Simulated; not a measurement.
# Si2SrCu2, PBE: a self-consistent calculation at fixed positions

Program: an electronic-structure code (development build), plane waves with its own PAW datasets. The cell is a known structure type with other elements put in, then strained and with its atoms displaced. It was generated, and needn't be a real material.

## Input

Lengths are in Å, energies in eV and positions fractional. Keys for the starting density, mixing and convergence are left out.

```yaml
crystal:
  lattice:
    - [0.044692, 4.142297, 0.028452]
    - [4.102682, 0.044692, -0.00969]
    - [2.08568, 2.058282, -5.171683]
  atoms:
    - { symbol: Si, position: [0.343234, 0.350186, 0.243193] }
    - { symbol: Si, position: [0.590863, 0.554821, 0.816638] }
    - { symbol: Sr, position: [0.945803, 0.953844, 0.001097] }
    - { symbol: Cu, position: [0.719912, 0.270406, 0.53908] }
    - { symbol: Cu, position: [0.220866, 0.779052, 0.515319] }
kpoints:
  mp_grid: { grid: [5, 5, 4], shift: [0.0, 0.0, 0.0] }
magnetization:
  spin_polarized: false
scf:
  occupations: { method: fermi_dirac }
  lower_state_search: "off"
hamiltonian:
  pseudopotentials: { kind: paw }
  xc: pbe
basis:
  ecutwfc: 420
```

## Result

- Free energy: -18067.0920 eV per cell, -3613.4184 eV per atom (its zero depends on the PAW datasets)
- Energy extrapolated to zero smearing: -18067.0670 eV per cell
- Valence electrons: 56
- k-points at the start of the run: 51
- Spin: not polarised

Electrons near each atom are the smooth valence density's integral over a sphere (radii in Å: Si 1.40, Sr 1.40, Cu 1.40). The spheres may overlap, only waves up to 11 Å⁻¹ are summed, and the values aren't ionic charges.

| Atom | Electrons |
|---|---|
| Si 1 | 3.55 |
| Si 2 | 3.61 |
| Sr 3 | 8.20 |
| Cu 4 | 18.61 |
| Cu 5 | 18.60 |

Long-wave Fourier components of the smooth valence density, as its integral over the cell times exp(-iG·r), in electrons:

| h k l | d, Å | Re | Im |
|---|---|---|---|
| 0 0 1 | 5.181 | -25.2 | 5.57 |
| 1 0 0 | 3.864 | 2.93 | 1.45 |
| 1 0 1 | 3.827 | 0.18 | 1.87 |
| 0 1 1 | 3.820 | 4.34 | 0.86 |
| 0 1 0 | 3.808 | 3.74 | 0.69 |
| 1 1 1 | 2.946 | -23.0 | 7.35 |
| 1 -1 0 | 2.883 | -20.6 | -9.58 |
| 1 0 -1 | 2.671 | 6.42 | 2.38 |
| 0 1 2 | 2.648 | 1.42 | 2.66 |
| 0 1 -1 | 2.636 | 1.35 | 1.37 |
| 1 0 2 | 2.635 | 8.03 | 0.55 |
| 0 0 2 | 2.590 | 27.9 | -8.58 |
| 1 1 0 | 2.568 | 30.1 | 3.09 |
| 1 1 2 | 2.554 | 28.7 | -6.00 |

This state isn't known to be the ground state.
